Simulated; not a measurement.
# Tl2S4As, r2SCAN: a self-consistent calculation at fixed positions

Program: an electronic-structure code (development build), plane waves with its own PAW datasets. The cell is a crystal's, with a point defect. It was generated, and needn't be a real material.

## Input

Lengths are in Å, energies in eV and positions fractional. Keys for the starting density, mixing and convergence are left out.

```yaml
crystal:
  lattice:
    - [4.791359, 2.795621, 2.156179]
    - [-4.817131, 2.828196, 2.170716]
    - [0.015324, -5.64847, 2.19314]
  atoms:
    - { symbol: Tl, position: [0.192993, 0.216992, 0.586811] }
    - { symbol: Tl, position: [0.584247, 0.184935, 0.176641] }
    - { symbol: S, position: [0.195475, 0.590441, 0.202388] }
    - { symbol: S, position: [0.646754, 0.662181, 0.047621] }
    - { symbol: S, position: [0.040512, 0.656185, 0.640025] }
    - { symbol: S, position: [0.670312, 0.049747, 0.666159] }
    - { symbol: As, position: [0.76835, 0.762701, 0.768871] }
kpoints:
  mp_grid: { grid: [4, 4, 4], shift: [0.5, 0.0, 0.5] }
magnetization:
  spin_polarized: false
scf:
  occupations: { method: fermi_dirac }
  lower_state_search: "off"
hamiltonian:
  pseudopotentials: { kind: paw }
  xc: r2scan
basis:
  ecutwfc: 500
```

## Result

- Free energy: -31403.6773 eV per cell, -4486.2396 eV per atom (its zero depends on the PAW datasets)
- Energy extrapolated to zero smearing: -31403.6199 eV per cell
- Valence electrons: 65
- k-points at the start of the run: 32
- Spin: not polarised

Electrons near each atom are the smooth valence density's integral over a sphere (radii in Å: Tl 1.40, S 1.32, As 1.40). The spheres may overlap, only waves up to 11 Å⁻¹ are summed, and the values aren't ionic charges.

| Atom | Electrons |
|---|---|
| Tl 1 | 11.18 |
| Tl 2 | 11.17 |
| S 3 | 4.92 |
| S 4 | 5.22 |
| S 5 | 5.26 |
| S 6 | 5.23 |
| As 7 | 14.34 |

Long-wave Fourier components of the smooth valence density, as its integral over the cell times exp(-iG·r), in electrons:

| h k l | d, Å | Re | Im |
|---|---|---|---|
| 0 0 1 | 5.183 | -2.10 | 10.4 |
| 0 1 0 | 5.144 | 2.68 | 2.17 |
| 1 0 0 | 5.119 | -2.65 | 10.3 |
| 0 1 -1 | 4.878 | 9.94 | 3.82 |
| 1 0 -1 | 4.850 | -1.89 | 0.80 |
| 1 -1 0 | 4.804 | 8.61 | -1.56 |
| 1 1 -1 | 3.537 | 0.71 | 18.6 |
| 1 -1 1 | 3.526 | -6.15 | 16.3 |
| 1 -1 -1 | 3.520 | -0.61 | -20.3 |
| 0 1 1 | 3.042 | -13.4 | 8.37 |
| 1 0 1 | 3.039 | -13.6 | 17.3 |
| 1 1 0 | 3.034 | -16.7 | 10.3 |
| 0 1 -2 | 2.878 | 7.70 | -5.98 |
| 1 0 -2 | 2.871 | 5.79 | -13.4 |

This state isn't known to be the ground state.
